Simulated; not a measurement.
# Al2HgS4, a composed functional: a self-consistent calculation at fixed positions

Program: an electronic-structure code (development build), plane waves with its own PAW datasets. The cell matches entry 1537365 of the Crystallography Open Database, at 1.005 times its volume per atom.

## Input

Lengths are in Å, energies in eV and positions fractional. Keys for the starting density, mixing and convergence are left out.

```yaml
crystal:
  lattice:
    - [0.0, 5.49788, 0.0]
    - [5.49788, 0.0, 0.0]
    - [2.74894, 2.74894, -5.139236]
  atoms:
    - { symbol: Al, position: [0.5, 0.5, 0.0] }
    - { symbol: Hg, position: [0.0, 0.0, 0.0] }
    - { symbol: Al, position: [0.75, 0.25, 0.5] }
    - { symbol: S, position: [0.397, 0.417, 0.726] }
    - { symbol: S, position: [0.583, 0.123, 0.274] }
    - { symbol: S, position: [0.877, 0.857, 0.726] }
    - { symbol: S, position: [0.143, 0.603, 0.274] }
kpoints:
  mp_grid: { grid: [4, 4, 4], shift: [0.0, 0.0, 0.0] }
magnetization:
  spin_polarized: false
scf:
  occupations: { method: fermi_dirac }
  lower_state_search: "off"
hamiltonian:
  pseudopotentials: { kind: paw }
  xc: { exchange: r2scan, correlation: pbesol }
basis:
  ecutwfc: 500
```

## Result

- Free energy: -18568.6279 eV per cell, -2652.6611 eV per atom (its zero depends on the PAW datasets)
- Energy extrapolated to zero smearing: -18568.6279 eV per cell
- Valence electrons: 50
- k-points at the start of the run: 14
- Spin: not polarised

Electrons near each atom are the smooth valence density's integral over a sphere (radii in Å: Al 1.40, Hg 1.40, S 1.32). The spheres may overlap, only waves up to 11 Å⁻¹ are summed, and the values aren't ionic charges.

| Atom | Electrons |
|---|---|
| Al 1 | 2.40 |
| Hg 2 | 18.61 |
| Al 3 | 2.19 |
| S 4 | 5.46 |
| S 5 | 5.46 |
| S 6 | 5.46 |
| S 7 | 5.46 |

Long-wave Fourier components of the smooth valence density, as its integral over the cell times exp(-iG·r), in electrons:

| h k l | d, Å | Re | Im |
|---|---|---|---|
| 0 0 1 | 5.139 | 13.9 | 0.00 |
| 0 1 0 | 4.848 | 13.4 | -0.55 |
| 0 1 1 | 4.848 | 13.4 | 0.55 |
| 1 0 0 | 4.848 | 13.4 | 0.55 |
| 1 0 1 | 4.848 | 13.4 | -0.55 |
| 1 1 1 | 3.888 | 15.0 | 0.00 |
| 1 -1 0 | 3.888 | 15.0 | 0.00 |
| 1 1 0 | 3.100 | 13.8 | 11.0 |
| 1 1 2 | 3.100 | 13.8 | -11.0 |
| 1 -1 1 | 3.100 | 13.8 | 11.0 |
| 1 -1 -1 | 3.100 | 13.8 | -11.0 |
| 0 1 2 | 2.908 | 12.9 | -0.56 |
| 0 1 -1 | 2.908 | 12.9 | 0.56 |
| 1 0 2 | 2.908 | 12.9 | 0.56 |

This state isn't known to be the ground state.
